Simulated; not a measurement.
# H4Ni4Se8, r2SCAN: a self-consistent calculation at fixed positions

Program: an electronic-structure code (development build), plane waves with its own PAW datasets. The cell is a known structure type with other elements put in, then strained and with its atoms displaced. It was generated, and needn't be a real material.

## Input

Lengths are in Å, energies in eV and positions fractional. Keys for the starting density, mixing and convergence are left out.

```yaml
crystal:
  lattice:
    - [5.202031, 0.008404, 0.006471]
    - [0.008404, 5.205808, -0.017132]
    - [0.012928, -0.034229, 10.48358]
  atoms:
    - { symbol: H, position: [0.994858, 0.023559, 0.986494] }
    - { symbol: H, position: [0.985629, 0.976549, 0.492281] }
    - { symbol: H, position: [0.040945, 0.999701, 0.260138] }
    - { symbol: H, position: [0.011157, 0.9993, 0.740011] }
    - { symbol: Ni, position: [0.011388, 0.511411, 0.003229] }
    - { symbol: Ni, position: [0.514893, 0.0433, 0.012905] }
    - { symbol: Ni, position: [0.988811, 0.491256, 0.480734] }
    - { symbol: Ni, position: [0.490935, 0.009836, 0.511639] }
    - { symbol: Se, position: [0.229909, 0.259487, 0.119197] }
    - { symbol: Se, position: [0.273107, 0.742447, 0.876095] }
    - { symbol: Se, position: [0.749908, 0.731705, 0.124265] }
    - { symbol: Se, position: [0.773924, 0.265224, 0.870937] }
    - { symbol: Se, position: [0.254904, 0.750928, 0.391791] }
    - { symbol: Se, position: [0.273405, 0.260642, 0.61528] }
    - { symbol: Se, position: [0.721064, 0.263449, 0.376078] }
    - { symbol: Se, position: [0.760821, 0.778245, 0.618274] }
kpoints:
  mp_grid: { grid: [4, 4, 2], shift: [0.0, 0.0, 0.0] }
magnetization:
  spin_polarized: false
scf:
  occupations: { method: fermi_dirac }
  lower_state_search: "off"
hamiltonian:
  pseudopotentials: { kind: paw }
  xc: r2scan
basis:
  ecutwfc: 500
```

## Result

- Free energy: -67264.1580 eV per cell, -4204.0099 eV per atom (its zero depends on the PAW datasets)
- Energy extrapolated to zero smearing: -67263.9847 eV per cell
- Valence electrons: 204
- k-points at the start of the run: 20
- Spin: not polarised

Electrons near each atom are the smooth valence density's integral over a sphere (radii in Å: H 0.66, Ni 1.38, Se 1.40). The spheres may overlap, only waves up to 11 Å⁻¹ are summed, and the values aren't ionic charges.

| Atom | Electrons |
|---|---|
| H 1 | 0.44 |
| H 2 | 0.46 |
| H 3 | 0.45 |
| H 4 | 0.45 |
| Ni 5 | 18.26 |
| Ni 6 | 17.82 |
| Ni 7 | 18.08 |
| Ni 8 | 18.45 |
| Se 9 | 15.23 |
| Se 10 | 14.94 |
| Se 11 | 15.03 |
| Se 12 | 15.02 |
| Se 13 | 15.15 |
| Se 14 | 15.21 |
| Se 15 | 15.11 |
| Se 16 | 15.07 |

Long-wave Fourier components of the smooth valence density, as its integral over the cell times exp(-iG·r), in electrons:

| h k l | d, Å | Re | Im |
|---|---|---|---|
| 0 0 1 | 10.483 | -2.01 | -1.80 |
| 0 0 2 | 5.242 | 70.4 | -1.66 |
| 0 1 0 | 5.206 | -1.28 | -5.21 |
| 1 0 0 | 5.202 | 1.02 | 0.41 |
| 0 1 -1 | 4.675 | -3.27 | -6.21 |
| 1 0 1 | 4.665 | 4.98 | -1.15 |
| 1 0 -1 | 4.655 | 3.25 | 2.50 |
| 0 1 1 | 4.650 | -4.90 | 2.12 |
| 0 1 -2 | 3.706 | 0.06 | 6.48 |
| 1 0 2 | 3.697 | -0.34 | 0.99 |
| 1 0 -2 | 3.688 | -0.40 | -8.17 |
| 1 1 0 | 3.686 | -54.8 | 5.37 |
| 0 1 2 | 3.682 | -0.89 | -11.8 |
| 1 -1 0 | 3.674 | -55.6 | -3.48 |

This state isn't known to be the ground state.
